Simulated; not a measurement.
# Zn2Al2Sr2, PBE: a self-consistent calculation at fixed positions

Program: an electronic-structure code (development build), plane waves with its own PAW datasets. The cell is a known structure type with other elements put in, then strained and with its atoms displaced. It was generated, and needn't be a real material.

## Input

Lengths are in Å, energies in eV and positions fractional. Keys for the starting density, mixing and convergence are left out.

```yaml
crystal:
  lattice:
    - [4.33066, 0.005827, 0.016532]
    - [-2.160283, 3.738937, -0.03829]
    - [0.033478, -0.070203, 8.823272]
  atoms:
    - { symbol: Zn, position: [0.257708, 0.631448, 0.780877] }
    - { symbol: Zn, position: [0.680978, 0.308081, 0.239938] }
    - { symbol: Al, position: [0.313147, 0.691311, 0.258469] }
    - { symbol: Al, position: [0.713144, 0.371317, 0.745911] }
    - { symbol: Sr, position: [0.051752, 0.985876, 0.009344] }
    - { symbol: Sr, position: [0.032069, 0.972834, 0.500197] }
kpoints:
  mp_grid: { grid: [5, 5, 2], shift: [0.5, 0.5, 0.5] }
magnetization:
  spin_polarized: false
scf:
  occupations: { method: fermi_dirac }
  lower_state_search: "off"
hamiltonian:
  pseudopotentials: { kind: paw }
  xc: pbe
basis:
  ecutwfc: 420
```

## Result

- Free energy: -14800.9986 eV per cell, -2466.8331 eV per atom (its zero depends on the PAW datasets)
- Energy extrapolated to zero smearing: -14800.9181 eV per cell
- Valence electrons: 50
- k-points at the start of the run: 25
- Spin: not polarised

Electrons near each atom are the smooth valence density's integral over a sphere (radii in Å: Zn 1.40, Al 1.40, Sr 1.40). The spheres may overlap, only waves up to 11 Å⁻¹ are summed, and the values aren't ionic charges.

| Atom | Electrons |
|---|---|
| Zn 1 | 11.48 |
| Zn 2 | 11.44 |
| Al 3 | 2.19 |
| Al 4 | 2.31 |
| Sr 5 | 8.12 |
| Sr 6 | 8.07 |

Long-wave Fourier components of the smooth valence density, as its integral over the cell times exp(-iG·r), in electrons:

| h k l | d, Å | Re | Im |
|---|---|---|---|
| 0 0 1 | 8.822 | 2.72 | -0.71 |
| 0 0 2 | 4.411 | -8.99 | 1.82 |
| 1 0 0 | 3.753 | 6.29 | -3.85 |
| 1 -1 0 | 3.744 | -3.83 | -4.67 |
| 0 1 0 | 3.741 | 0.66 | -0.14 |
| 0 1 -1 | 3.465 | 12.3 | 3.77 |
| 1 -1 1 | 3.464 | -13.3 | 0.58 |
| 1 0 -1 | 3.455 | -15.8 | -5.13 |
| 1 0 1 | 3.451 | 14.9 | 1.43 |
| 1 -1 -1 | 3.428 | 9.97 | 0.67 |
| 0 1 1 | 3.425 | -14.8 | -3.14 |
| 0 0 3 | 2.941 | -6.13 | 0.50 |
| 0 1 -2 | 2.876 | 20.4 | 5.31 |
| 1 -1 2 | 2.875 | 16.4 | -4.74 |

This state isn't known to be the ground state.
